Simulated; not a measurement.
# Sb2Na2La2O, r2SCAN: a self-consistent calculation at fixed positions

Program: an electronic-structure code (development build), plane waves with its own PAW datasets. The cell is a known structure type with other elements put in, at an estimated volume. It was generated, and needn't be a real material.

## Input

Lengths are in Å, energies in eV and positions fractional. Keys for the starting density, mixing and convergence are left out.

```yaml
crystal:
  lattice:
    - [0.0, 4.51703, 0.0]
    - [4.51703, 0.0, 0.0]
    - [2.258515, 2.258515, -9.005521]
  atoms:
    - { symbol: Sb, position: [0.12149, 0.12149, 0.75702] }
    - { symbol: Sb, position: [0.87851, 0.87851, 0.24298] }
    - { symbol: Na, position: [0.3188, 0.3188, 0.3624] }
    - { symbol: Na, position: [0.6812, 0.6812, 0.6376] }
    - { symbol: La, position: [0.5, 0.0, 0.0] }
    - { symbol: La, position: [0.0, 0.5, 0.0] }
    - { symbol: O, position: [0.5, 0.5, 0.0] }
kpoints:
  mp_grid: { grid: [4, 4, 2], shift: [0.0, 0.0, 0.0] }
magnetization:
  spin_polarized: false
scf:
  occupations: { method: fermi_dirac }
  lower_state_search: "off"
hamiltonian:
  pseudopotentials: { kind: paw }
  xc: r2scan
basis:
  ecutwfc: 500
```

## Result

- Free energy: -29079.4382 eV per cell, -4154.2055 eV per atom (its zero depends on the PAW datasets)
- Energy extrapolated to zero smearing: -29079.4064 eV per cell
- Valence electrons: 76
- k-points at the start of the run: 14
- Spin: not polarised

Electrons near each atom are the smooth valence density's integral over a sphere (radii in Å: Sb 1.40, Na 1.40, La 1.40, O 0.95). The spheres may overlap, only waves up to 11 Å⁻¹ are summed, and the values aren't ionic charges.

| Atom | Electrons |
|---|---|
| Sb 1 | 13.31 |
| Sb 2 | 13.31 |
| Na 3 | 8.18 |
| Na 4 | 8.18 |
| La 5 | 8.53 |
| La 6 | 8.53 |
| O 7 | 5.86 |

Long-wave Fourier components of the smooth valence density, as its integral over the cell times exp(-iG·r), in electrons:

| h k l | d, Å | Re | Im |
|---|---|---|---|
| 0 0 1 | 9.005 | 15.3 | 0.00 |
| 0 0 2 | 4.503 | -6.99 | 0.00 |
| 0 1 0 | 4.381 | 5.14 | 0.00 |
| 0 1 1 | 4.381 | 5.14 | 0.00 |
| 1 0 0 | 4.381 | 5.14 | 0.00 |
| 1 0 1 | 4.381 | 5.14 | 0.00 |
| 0 1 2 | 3.610 | -4.84 | 0.00 |
| 0 1 -1 | 3.610 | -4.84 | 0.00 |
| 1 0 2 | 3.610 | -4.84 | 0.00 |
| 1 0 -1 | 3.610 | -4.84 | 0.00 |
| 1 1 1 | 3.194 | 28.2 | 0.00 |
| 1 -1 0 | 3.194 | 28.2 | 0.00 |
| 1 1 0 | 3.010 | -11.3 | 0.00 |
| 1 1 2 | 3.010 | -11.3 | 0.00 |

This state isn't known to be the ground state.
